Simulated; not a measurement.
# Cs4O8Li2V2, PBE: a self-consistent calculation at fixed positions

Program: an electronic-structure code (development build), plane waves with its own PAW datasets. The cell matches entry 1536671 of the Crystallography Open Database, at 1.014 times its volume per atom.

## Input

Lengths are in Å, energies in eV and positions fractional. Keys for the starting density, mixing and convergence are left out.

```yaml
crystal:
  lattice:
    - [6.133541, 0.0, 0.0]
    - [3.06677, -6.141578, 0.0]
    - [0.0, 0.0, -8.193125]
  atoms:
    - { symbol: Cs, position: [0.3936, 0.2128, 0.0489] }
    - { symbol: Cs, position: [0.6064, 0.7872, 0.5489] }
    - { symbol: O, position: [0.3626, 0.2748, 0.4132] }
    - { symbol: O, position: [0.6374, 0.7252, 0.9132] }
    - { symbol: O, position: [0.1024, 0.323, 0.7118] }
    - { symbol: O, position: [0.8976, 0.677, 0.2118] }
    - { symbol: O, position: [0.5746, 0.323, 0.7118] }
    - { symbol: O, position: [0.4254, 0.677, 0.2118] }
    - { symbol: Li, position: [0.8011, 0.3978, 0.8191] }
    - { symbol: Li, position: [0.1989, 0.6022, 0.3191] }
    - { symbol: Cs, position: [0.9317, 0.1366, 0.4074] }
    - { symbol: Cs, position: [0.0683, 0.8634, 0.9074] }
    - { symbol: O, position: [0.1617, 0.6766, 0.5609] }
    - { symbol: O, position: [0.8383, 0.3234, 0.0609] }
    - { symbol: V, position: [0.302, 0.396, 0.6059] }
    - { symbol: V, position: [0.698, 0.604, 0.1059] }
kpoints:
  mp_grid: { grid: [4, 3, 3], shift: [0.0, 0.0, 0.5] }
magnetization:
  spin_polarized: false
scf:
  occupations: { method: fermi_dirac }
  lower_state_search: "off"
hamiltonian:
  pseudopotentials: { kind: paw }
  xc: pbe
basis:
  ecutwfc: 420
```

## Result

- Free energy: -33473.0830 eV per cell, -2092.0677 eV per atom (its zero depends on the PAW datasets)
- Energy extrapolated to zero smearing: -33473.0830 eV per cell
- Valence electrons: 116
- k-points at the start of the run: 14
- Spin: not polarised

Electrons near each atom are the smooth valence density's integral over a sphere (radii in Å: Cs 1.40, O 0.95, Li 1.40, V 1.40). The spheres may overlap, only waves up to 11 Å⁻¹ are summed, and the values aren't ionic charges.

| Atom | Electrons |
|---|---|
| Cs 1 | 6.71 |
| Cs 2 | 6.71 |
| O 3 | 5.66 |
| O 4 | 5.66 |
| O 5 | 5.67 |
| O 6 | 5.67 |
| O 7 | 5.67 |
| O 8 | 5.67 |
| Li 9 | 3.59 |
| Li 10 | 3.59 |
| Cs 11 | 6.70 |
| Cs 12 | 6.70 |
| O 13 | 5.66 |
| O 14 | 5.66 |
| V 15 | 14.39 |
| V 16 | 14.39 |

Long-wave Fourier components of the smooth valence density, as its integral over the cell times exp(-iG·r), in electrons:

| h k l | d, Å | Re | Im |
|---|---|---|---|
| 0 1 0 | 6.142 | -27.2 | 0.00 |
| 1 0 0 | 5.487 | -6.37 | 0.00 |
| 1 1 0 | 5.487 | -6.37 | 0.00 |
| 0 1 1 | 4.914 | 12.2 | 10.4 |
| 0 1 -1 | 4.914 | -12.2 | 10.4 |
| 1 1 1 | 4.559 | -9.19 | -23.1 |
| 1 1 -1 | 4.559 | 9.19 | -23.1 |
| 1 0 1 | 4.559 | 9.19 | 23.1 |
| 1 0 -1 | 4.559 | -9.19 | 23.1 |
| 0 0 2 | 4.097 | 7.28 | -20.0 |
| 0 1 2 | 3.408 | 5.99 | 20.5 |
| 0 1 -2 | 3.408 | 5.99 | -20.5 |
| 1 2 0 | 3.405 | 17.0 | 0.00 |
| 1 -1 0 | 3.405 | 17.0 | 0.00 |

This state isn't known to be the ground state.
